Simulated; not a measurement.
# Hg6W4Cl4, r2SCAN: a self-consistent calculation at fixed positions

Program: an electronic-structure code (development build), plane waves with its own PAW datasets. The cell is a known structure type with other elements put in, at an estimated volume. It was generated, and needn't be a real material.

## Input

Lengths are in Å, energies in eV and positions fractional. Keys for the starting density, mixing and convergence are left out.

```yaml
crystal:
  lattice:
    - [-4.361358, 4.361358, 4.361358]
    - [4.361358, -4.361358, 4.361358]
    - [4.361358, 4.361358, -4.361358]
  atoms:
    - { symbol: Hg, position: [0.25, 0.5529, 0.3029] }
    - { symbol: Hg, position: [0.75, 0.9471, 0.1971] }
    - { symbol: Hg, position: [0.3029, 0.25, 0.5529] }
    - { symbol: Hg, position: [0.1971, 0.75, 0.9471] }
    - { symbol: Hg, position: [0.5529, 0.3029, 0.25] }
    - { symbol: Hg, position: [0.9471, 0.1971, 0.75] }
    - { symbol: W, position: [0.5418, 0.5418, 0.5418] }
    - { symbol: W, position: [0.5, 0.0, 0.9582] }
    - { symbol: W, position: [0.9582, 0.5, 0.0] }
    - { symbol: W, position: [0.0, 0.9582, 0.5] }
    - { symbol: Cl, position: [0.0214, 0.0214, 0.0214] }
    - { symbol: Cl, position: [0.5, 0.0, 0.4786] }
    - { symbol: Cl, position: [0.4786, 0.5, 0.0] }
    - { symbol: Cl, position: [0.0, 0.4786, 0.5] }
kpoints:
  mp_grid: { grid: [3, 3, 3], shift: [0.0, 0.0, 0.0] }
magnetization:
  spin_polarized: false
scf:
  occupations: { method: fermi_dirac }
  lower_state_search: "off"
hamiltonian:
  pseudopotentials: { kind: paw }
  xc: r2scan
basis:
  ecutwfc: 500
```

## Result

- Free energy: -128862.7053 eV per cell, -9204.4789 eV per atom (its zero depends on the PAW datasets)
- Energy extrapolated to zero smearing: -128862.4796 eV per cell
- Valence electrons: 204
- k-points at the start of the run: 4
- Spin: not polarised

Electrons near each atom are the smooth valence density's integral over a sphere (radii in Å: Hg 1.40, W 1.40, Cl 1.28). The spheres may overlap, only waves up to 11 Å⁻¹ are summed, and the values aren't ionic charges.

| Atom | Electrons |
|---|---|
| Hg 1 | 19.04 |
| Hg 2 | 19.04 |
| Hg 3 | 19.04 |
| Hg 4 | 19.04 |
| Hg 5 | 19.04 |
| Hg 6 | 19.04 |
| W 7 | 12.62 |
| W 8 | 12.62 |
| W 9 | 12.62 |
| W 10 | 12.62 |
| Cl 11 | 6.18 |
| Cl 12 | 6.18 |
| Cl 13 | 6.18 |
| Cl 14 | 6.18 |

Long-wave Fourier components of the smooth valence density, as its integral over the cell times exp(-iG·r), in electrons:

| h k l | d, Å | Re | Im |
|---|---|---|---|
| 0 0 1 | 6.168 | 0.00 | -17.6 |
| 0 1 0 | 6.168 | 0.00 | -17.6 |
| 0 1 -1 | 6.168 | 0.00 | 17.6 |
| 1 0 0 | 6.168 | 0.00 | -17.6 |
| 1 0 -1 | 6.168 | 0.00 | -17.6 |
| 1 -1 0 | 6.168 | 0.00 | 17.6 |
| 1 1 -1 | 4.361 | -43.4 | 0.00 |
| 1 -1 1 | 4.361 | -43.4 | 0.00 |
| 1 -1 -1 | 4.361 | -43.4 | 0.00 |
| 2 -1 -1 | 3.561 | -16.3 | 30.7 |
| 0 1 1 | 3.561 | 16.3 | 30.7 |
| 0 1 -2 | 3.561 | 16.3 | 30.7 |
| 0 2 -1 | 3.561 | -16.3 | 30.7 |
| 1 0 1 | 3.561 | 16.3 | 30.7 |

This state isn't known to be the ground state.
